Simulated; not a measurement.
# Pd4Sb8Te4Ni4Se4, a composed functional +U: a self-consistent calculation at fixed positions

Program: an electronic-structure code (development build), plane waves with its own PAW datasets. The cell is a stack of two films. It was generated, and needn't be a real material.

## Input

Lengths are in Å, energies in eV and positions fractional. Keys for the starting density, mixing and convergence are left out.

```yaml
crystal:
  lattice:
    - [6.347001, -0.044818, 0.003782]
    - [-0.044818, 6.179551, -0.043168]
    - [0.007875, -0.089891, 12.826041]
  atoms:
    - { symbol: Pd, position: [0.756944, 0.273488, 0.401306] }
    - { symbol: Pd, position: [0.30561, 0.293876, 0.135697] }
    - { symbol: Pd, position: [0.261765, 0.767936, 0.403285] }
    - { symbol: Pd, position: [0.778728, 0.767148, 0.130246] }
    - { symbol: Sb, position: [0.412155, 0.922448, 0.189934] }
    - { symbol: Sb, position: [0.663817, 0.643895, 0.457363] }
    - { symbol: Sb, position: [0.914218, 0.163559, 0.077625] }
    - { symbol: Sb, position: [0.152391, 0.395835, 0.347849] }
    - { symbol: Te, position: [0.175236, 0.593779, 0.065216] }
    - { symbol: Te, position: [0.904468, 0.904828, 0.338311] }
    - { symbol: Te, position: [0.635835, 0.41084, 0.210685] }
    - { symbol: Te, position: [0.410563, 0.127302, 0.463128] }
    - { symbol: Ni, position: [0.717916, 0.616261, 0.647815] }
    - { symbol: Ni, position: [0.263779, 0.652255, 0.874811] }
    - { symbol: Ni, position: [0.221749, 0.125467, 0.665988] }
    - { symbol: Ni, position: [0.782809, 0.118639, 0.873916] }
    - { symbol: Sb, position: [0.396989, 0.245994, 0.933561] }
    - { symbol: Sb, position: [0.616928, 0.002368, 0.722448] }
    - { symbol: Sb, position: [0.890764, 0.499159, 0.815885] }
    - { symbol: Sb, position: [0.13108, 0.75652, 0.609521] }
    - { symbol: Se, position: [0.117718, 1.1e-05, 0.806511] }
    - { symbol: Se, position: [0.888392, 0.265258, 0.606894] }
    - { symbol: Se, position: [0.633673, 0.734778, 0.921127] }
    - { symbol: Se, position: [0.354608, 0.499099, 0.728975] }
kpoints:
  mp_grid: { grid: [3, 3, 2], shift: [0.0, 0.5, 0.5] }
magnetization:
  spin_polarized: false
scf:
  occupations: { method: fermi_dirac, width: 0.0213 }
  lower_state_search: "off"
hamiltonian:
  pseudopotentials: { kind: paw }
  xc: { exchange: slater, correlation: lda }
  hubbard:
    projectors: all-electron-ortho-atomic
    sites:
      - { species: Ni, l: d, u_eff: 5.51 }
      - { species: Pd, l: d, u_eff: 0.77 }
basis:
  ecutwfc: 420
```

## Result

- Free energy: -149992.7492 eV per cell, -6249.6979 eV per atom (its zero depends on the PAW datasets)
- Energy extrapolated to zero smearing: -149992.7389 eV per cell
- Valence electrons: 392
- k-points at the start of the run: 9
- Spin: not polarised

Electrons near each atom are the smooth valence density's integral over a sphere (radii in Å: Pd 1.40, Sb 1.40, Te 1.40, Ni 1.38, Se 1.40). The spheres may overlap, only waves up to 11 Å⁻¹ are summed, and the values aren't ionic charges.

| Atom | Electrons |
|---|---|
| Pd 1 | 17.65 |
| Pd 2 | 18.00 |
| Pd 3 | 17.60 |
| Pd 4 | 17.38 |
| Sb 5 | 13.13 |
| Sb 6 | 13.28 |
| Sb 7 | 13.08 |
| Sb 8 | 13.19 |
| Te 9 | 14.42 |
| Te 10 | 14.23 |
| Te 11 | 14.29 |
| Te 12 | 14.25 |
| Ni 13 | 17.85 |
| Ni 14 | 18.08 |
| Ni 15 | 18.20 |
| Ni 16 | 17.99 |
| Sb 17 | 13.04 |
| Sb 18 | 13.11 |
| Sb 19 | 13.17 |
| Sb 20 | 13.09 |
| Se 21 | 15.31 |
| Se 22 | 15.00 |
| Se 23 | 15.02 |
| Se 24 | 15.19 |

Eigenvalues of the Hubbard occupation matrices (for one spin):

- Pd 1 4d: 0.84 0.88 0.97 0.98 0.98
- Pd 2 4d: 0.84 0.89 0.97 0.97 0.97
- Pd 3 4d: 0.84 0.89 0.97 0.97 0.98
- Pd 4 4d: 0.84 0.89 0.97 0.98 0.98
- Ni 13 3d: 0.81 0.84 0.95 0.96 0.97
- Ni 14 3d: 0.77 0.87 0.96 0.96 0.97
- Ni 15 3d: 0.79 0.86 0.95 0.96 0.96
- Ni 16 3d: 0.83 0.84 0.95 0.96 0.96

Long-wave Fourier components of the smooth valence density, as its integral over the cell times exp(-iG·r), in electrons:

| h k l | d, Å | Re | Im |
|---|---|---|---|
| 0 0 1 | 12.825 | 1.11 | 24.5 |
| 0 0 2 | 6.412 | -21.0 | 7.98 |
| 1 0 0 | 6.346 | -1.67 | -2.15 |
| 0 1 0 | 6.179 | -5.41 | -2.56 |
| 1 0 1 | 5.691 | 0.16 | 2.81 |
| 1 0 -1 | 5.686 | -10.6 | -13.4 |
| 0 1 -1 | 5.597 | 0.31 | -2.38 |
| 0 1 1 | 5.536 | -7.14 | 6.07 |
| 1 0 2 | 4.513 | -5.31 | 0.86 |
| 1 0 -2 | 4.508 | 0.25 | 7.60 |
| 0 1 -2 | 4.481 | 3.31 | -3.69 |
| 1 -1 0 | 4.459 | 7.05 | 5.39 |
| 0 1 2 | 4.419 | -12.9 | 9.89 |
| 1 1 0 | 4.396 | 8.10 | -4.06 |

This state isn't known to be the ground state.
